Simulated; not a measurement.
# LuNa3, a composed functional: a self-consistent calculation at fixed positions

Program: an electronic-structure code (development build), plane waves with its own PAW datasets. The cell is a known structure type with other elements put in, at an estimated volume. It was generated, and needn't be a real material.

## Input

Lengths are in Å, energies in eV and positions fractional. Keys for the starting density, mixing and convergence are left out.

```yaml
crystal:
  lattice:
    - [4.494962, 0.0, 0.0]
    - [0.0, 4.494962, 0.0]
    - [0.0, 0.0, 4.494962]
  atoms:
    - { symbol: Lu, position: [0.0, 0.0, 0.0] }
    - { symbol: Na, position: [0.0, 0.5, 0.5] }
    - { symbol: Na, position: [0.5, 0.0, 0.5] }
    - { symbol: Na, position: [0.5, 0.5, 0.0] }
kpoints:
  mp_grid: { grid: [2, 2, 2], shift: [0, 0, 0] }
magnetization:
  spin_polarized: false
scf:
  occupations: { method: fermi_dirac }
hamiltonian:
  pseudopotentials: { kind: paw }
  xc: { preset: r2scan0, exx: 0.115 }
basis:
  ecutwfc: 500
```

## Result

The hybrid ran on the mesh above. Its free energy and density were then corrected to a 4×4×4 mesh, by adding the change that an r2SCAN run showed between the two meshes.

- Free energy: -19204.0673 eV per cell, -4801.0168 eV per atom (its zero depends on the PAW datasets)
- Valence electrons: 52
- k-points at the start of the run: 4
- Spin: not polarised

Electrons near each atom are the smooth valence density's integral over a sphere (radii in Å: Lu 1.40, Na 1.40). The spheres may overlap, only waves up to 11 Å⁻¹ are summed, and the values aren't ionic charges.

| Atom | Electrons |
|---|---|
| Lu 1 | 22.76 |
| Na 2 | 8.51 |
| Na 3 | 8.51 |
| Na 4 | 8.51 |

Long-wave Fourier components of the smooth valence density, as its integral over the cell times exp(-iG·r), in electrons:

| h k l | d, Å | Re | Im |
|---|---|---|---|
| 0 0 1 | 4.495 | 12.9 | 0.00 |
| 0 1 0 | 4.495 | 12.9 | 0.00 |
| 1 0 0 | 4.495 | 12.9 | 0.00 |
| 0 1 1 | 3.178 | 10.8 | 0.00 |
| 0 1 -1 | 3.178 | 10.8 | 0.00 |
| 1 0 1 | 3.178 | 10.8 | 0.00 |
| 1 0 -1 | 3.178 | 10.8 | 0.00 |
| 1 1 0 | 3.178 | 10.8 | 0.00 |
| 1 -1 0 | 3.178 | 10.8 | 0.00 |
| 1 1 1 | 2.595 | 34.2 | 0.00 |
| 1 1 -1 | 2.595 | 34.2 | 0.00 |
| 1 -1 1 | 2.595 | 34.2 | 0.00 |
| 1 -1 -1 | 2.595 | 34.2 | 0.00 |
| 0 0 2 | 2.248 | 31.5 | 0.00 |

This state isn't known to be the ground state.
